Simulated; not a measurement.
# Pb8Au2K2, PBEsol: a self-consistent calculation at fixed positions

Program: an electronic-structure code (development build), plane waves with its own PAW datasets. The cell is a known structure type with other elements put in, then strained and with its atoms displaced. It was generated, and needn't be a real material.

## Input

Lengths are in Å, energies in eV and positions fractional. Keys for the starting density, mixing and convergence are left out.

```yaml
crystal:
  lattice:
    - [6.464992, -0.002437, 6.171242]
    - [-0.011734, 6.138619, 0.0095]
    - [-3.849205, 0.017012, 6.133997]
  atoms:
    - { symbol: Pb, position: [0.084401, 0.040181, 0.275428] }
    - { symbol: Pb, position: [0.356657, 0.485704, 0.268615] }
    - { symbol: Pb, position: [0.878288, 0.047599, 0.751993] }
    - { symbol: Pb, position: [0.657248, 0.483588, 0.712969] }
    - { symbol: Pb, position: [0.152284, 0.286201, 0.897064] }
    - { symbol: Pb, position: [0.325271, 0.786212, 0.6478] }
    - { symbol: Pb, position: [0.818877, 0.709646, 0.1155] }
    - { symbol: Pb, position: [0.675365, 0.200503, 0.395876] }
    - { symbol: Au, position: [0.987983, 0.033764, 0.012119] }
    - { symbol: Au, position: [0.493069, 0.493936, 0.535368] }
    - { symbol: K, position: [0.005642, 0.50172, 0.473411] }
    - { symbol: K, position: [0.5276, 0.993309, 0.006612] }
kpoints:
  mp_grid: { grid: [2, 3, 3], shift: [0.0, 0.5, 0.0] }
magnetization:
  spin_polarized: false
scf:
  occupations: { method: fermi_dirac, width: 0.0103 }
  lower_state_search: "off"
hamiltonian:
  pseudopotentials: { kind: paw }
  xc: pbesol
basis:
  ecutwfc: 420
```

## Result

- Free energy: -123071.8437 eV per cell, -10255.9870 eV per atom (its zero depends on the PAW datasets)
- Energy extrapolated to zero smearing: -123071.8422 eV per cell
- Valence electrons: 168
- k-points at the start of the run: 10
- Spin: not polarised

Electrons near each atom are the smooth valence density's integral over a sphere (radii in Å: Pb 1.40, Au 1.40, K 1.40). The spheres may overlap, only waves up to 11 Å⁻¹ are summed, and the values aren't ionic charges.

| Atom | Electrons |
|---|---|
| Pb 1 | 12.36 |
| Pb 2 | 12.12 |
| Pb 3 | 12.31 |
| Pb 4 | 12.59 |
| Pb 5 | 12.44 |
| Pb 6 | 12.14 |
| Pb 7 | 12.06 |
| Pb 8 | 12.13 |
| Au 9 | 19.00 |
| Au 10 | 18.78 |
| K 11 | 7.91 |
| K 12 | 7.86 |

Long-wave Fourier components of the smooth valence density, as its integral over the cell times exp(-iG·r), in electrons:

| h k l | d, Å | Re | Im |
|---|---|---|---|
| 1 0 0 | 8.756 | 6.52 | 5.91 |
| 0 0 1 | 7.095 | -3.74 | 2.39 |
| 1 0 1 | 6.148 | 30.7 | -5.07 |
| 0 1 0 | 6.139 | -0.55 | -12.3 |
| 1 0 -1 | 5.040 | 38.0 | 7.87 |
| 1 -1 0 | 5.030 | 39.9 | 13.1 |
| 1 1 0 | 5.023 | 43.1 | -3.23 |
| 0 1 1 | 4.653 | 36.6 | -3.66 |
| 0 1 -1 | 4.631 | 38.2 | 2.77 |
| 2 0 0 | 4.378 | 19.3 | 0.90 |
| 1 1 1 | 4.351 | -11.0 | 4.87 |
| 1 -1 1 | 4.337 | 14.4 | 1.76 |
| 2 0 1 | 4.112 | -0.08 | -2.46 |
| 1 -1 -1 | 3.904 | 26.2 | 13.5 |

This state isn't known to be the ground state.
